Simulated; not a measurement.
# Nb6Pt2, a composed functional: a self-consistent calculation at fixed positions

Program: an electronic-structure code (development build), plane waves with its own PAW datasets. The cell matches entry 1523069 of the Crystallography Open Database, at 0.996 times its volume per atom.

## Input

Lengths are in Å, energies in eV and positions fractional. Keys for the starting density, mixing and convergence are left out.

```yaml
crystal:
  lattice:
    - [5.13233146, 0.0, 0.0]
    - [0.0, 5.13233146, 0.0]
    - [0.0, 0.0, 5.13233146]
  atoms:
    - { symbol: Nb, position: [0.25, 0.0, 0.5] }
    - { symbol: Nb, position: [0.5, 0.75, 0.0] }
    - { symbol: Nb, position: [0.75, 0.0, 0.5] }
    - { symbol: Nb, position: [0.5, 0.25, 0.0] }
    - { symbol: Nb, position: [0.0, 0.5, 0.75] }
    - { symbol: Nb, position: [0.0, 0.5, 0.25] }
    - { symbol: Pt, position: [0.0, 0.0, 0.0] }
    - { symbol: Pt, position: [0.5, 0.5, 0.5] }
kpoints:
  mp_grid: { grid: [4, 4, 4], shift: [0.0, 0.0, 0.0] }
magnetization:
  spin_polarized: false
scf:
  occupations: { method: fermi_dirac }
  lower_state_search: "off"
hamiltonian:
  pseudopotentials: { kind: paw }
  xc: { exchange: { slater: 0.62, b88: 0.38 }, correlation: pbe }
basis:
  ecutwfc: 420
```

## Result

- Free energy: -51393.2702 eV per cell, -6424.1588 eV per atom (its zero depends on the PAW datasets)
- Energy extrapolated to zero smearing: -51393.1241 eV per cell
- Valence electrons: 114
- k-points at the start of the run: 10
- Spin: not polarised

Electrons near each atom are the smooth valence density's integral over a sphere (radii in Å: Nb 1.40, Pt 1.40). The spheres may overlap, only waves up to 11 Å⁻¹ are summed, and the values aren't ionic charges.

| Atom | Electrons |
|---|---|
| Nb 1 | 11.53 |
| Nb 2 | 11.53 |
| Nb 3 | 11.53 |
| Nb 4 | 11.53 |
| Nb 5 | 11.53 |
| Nb 6 | 11.53 |
| Pt 7 | 17.17 |
| Pt 8 | 17.17 |

Long-wave Fourier components of the smooth valence density, as its integral over the cell times exp(-iG·r), in electrons:

| h k l | d, Å | Re | Im |
|---|---|---|---|
| 0 1 1 | 3.629 | 8.81 | 0.00 |
| 0 1 -1 | 3.629 | 8.81 | 0.00 |
| 1 0 1 | 3.629 | 8.81 | 0.00 |
| 1 0 -1 | 3.629 | 8.81 | 0.00 |
| 1 1 0 | 3.629 | 8.81 | 0.00 |
| 1 -1 0 | 3.629 | 8.81 | 0.00 |
| 0 0 2 | 2.566 | 29.6 | 0.00 |
| 0 2 0 | 2.566 | 29.6 | 0.00 |
| 2 0 0 | 2.566 | 29.6 | 0.00 |
| 0 1 2 | 2.295 | 18.7 | 0.00 |
| 0 1 -2 | 2.295 | 18.7 | 0.00 |
| 0 2 1 | 2.295 | -18.7 | 0.00 |
| 0 2 -1 | 2.295 | -18.7 | 0.00 |
| 1 0 2 | 2.295 | -18.7 | 0.00 |

This state isn't known to be the ground state.
